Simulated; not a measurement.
# Ga4La2, a composed functional: a self-consistent calculation at fixed positions

Program: an electronic-structure code (development build), plane waves with its own PAW datasets. The cell is strained, with displaced atoms. It was generated, and needn't be a real material.

## Input

Lengths are in Å, energies in eV and positions fractional. Keys for the starting density, mixing and convergence are left out.

```yaml
crystal:
  lattice:
    - [4.360933, 0.096183, -4.367027]
    - [-2.139933, 3.768584, -0.041834]
    - [4.380708, 0.008843, 4.386372]
  atoms:
    - { symbol: Ga, position: [0.410766, 0.659817, 0.910663] }
    - { symbol: Ga, position: [0.911817, 0.664807, 0.405459] }
    - { symbol: Ga, position: [0.07934, 0.329484, 0.588091] }
    - { symbol: Ga, position: [0.590958, 0.342413, 0.094691] }
    - { symbol: La, position: [0.005081, 0.009108, 0.003616] }
    - { symbol: La, position: [0.508239, 0.002061, 0.502777] }
kpoints:
  mp_grid: { grid: [2, 3, 2], shift: [0, 0, 0] }
magnetization:
  spin_polarized: false
scf:
  occupations: { method: fermi_dirac, width: 0.1171 }
hamiltonian:
  pseudopotentials: { kind: paw }
  xc:
    exchange: pbe
    correlation: pbe
    exx: [{ coeff: 0.254, omega: 0.615 }, { coeff: 0.112 }]
basis:
  ecutwfc: 420
```

## Result

The hybrid ran on the mesh above. Its free energy and density were then corrected to a 3×5×3 mesh, by adding the change that a PBE run showed between the two meshes.

- Free energy: -27646.4062 eV per cell, -4607.7344 eV per atom (its zero depends on the PAW datasets)
- Valence electrons: 74
- k-points at the start of the run: 8
- Spin: not polarised

Electrons near each atom are the smooth valence density's integral over a sphere (radii in Å: Ga 1.40, La 1.40). The spheres may overlap, only waves up to 11 Å⁻¹ are summed, and the values aren't ionic charges.

| Atom | Electrons |
|---|---|
| Ga 1 | 12.13 |
| Ga 2 | 12.18 |
| Ga 3 | 12.14 |
| Ga 4 | 12.16 |
| La 5 | 8.14 |
| La 6 | 8.13 |

Long-wave Fourier components of the smooth valence density, as its integral over the cell times exp(-iG·r), in electrons:

| h k l | d, Å | Re | Im |
|---|---|---|---|
| 1 0 0 | 5.778 | 0.48 | 0.83 |
| 0 0 1 | 5.745 | -0.05 | -0.77 |
| 1 0 -1 | 4.376 | -29.9 | -0.70 |
| 0 1 -1 | 3.913 | -1.09 | -0.22 |
| 1 -1 0 | 3.853 | 0.34 | 0.37 |
| 1 0 1 | 3.827 | -6.70 | -0.95 |
| 0 1 0 | 3.793 | -10.2 | -0.49 |
| 1 -1 1 | 3.748 | -11.4 | -0.47 |
| 1 1 -1 | 2.895 | 24.9 | -0.17 |
| 2 0 0 | 2.889 | 23.6 | -0.19 |
| 0 0 2 | 2.872 | 21.6 | -0.23 |
| 0 1 -2 | 2.866 | 27.4 | 0.06 |
| 1 -1 -1 | 2.839 | 26.2 | 0.17 |
| 2 -1 0 | 2.827 | 25.3 | -0.03 |

This state isn't known to be the ground state.
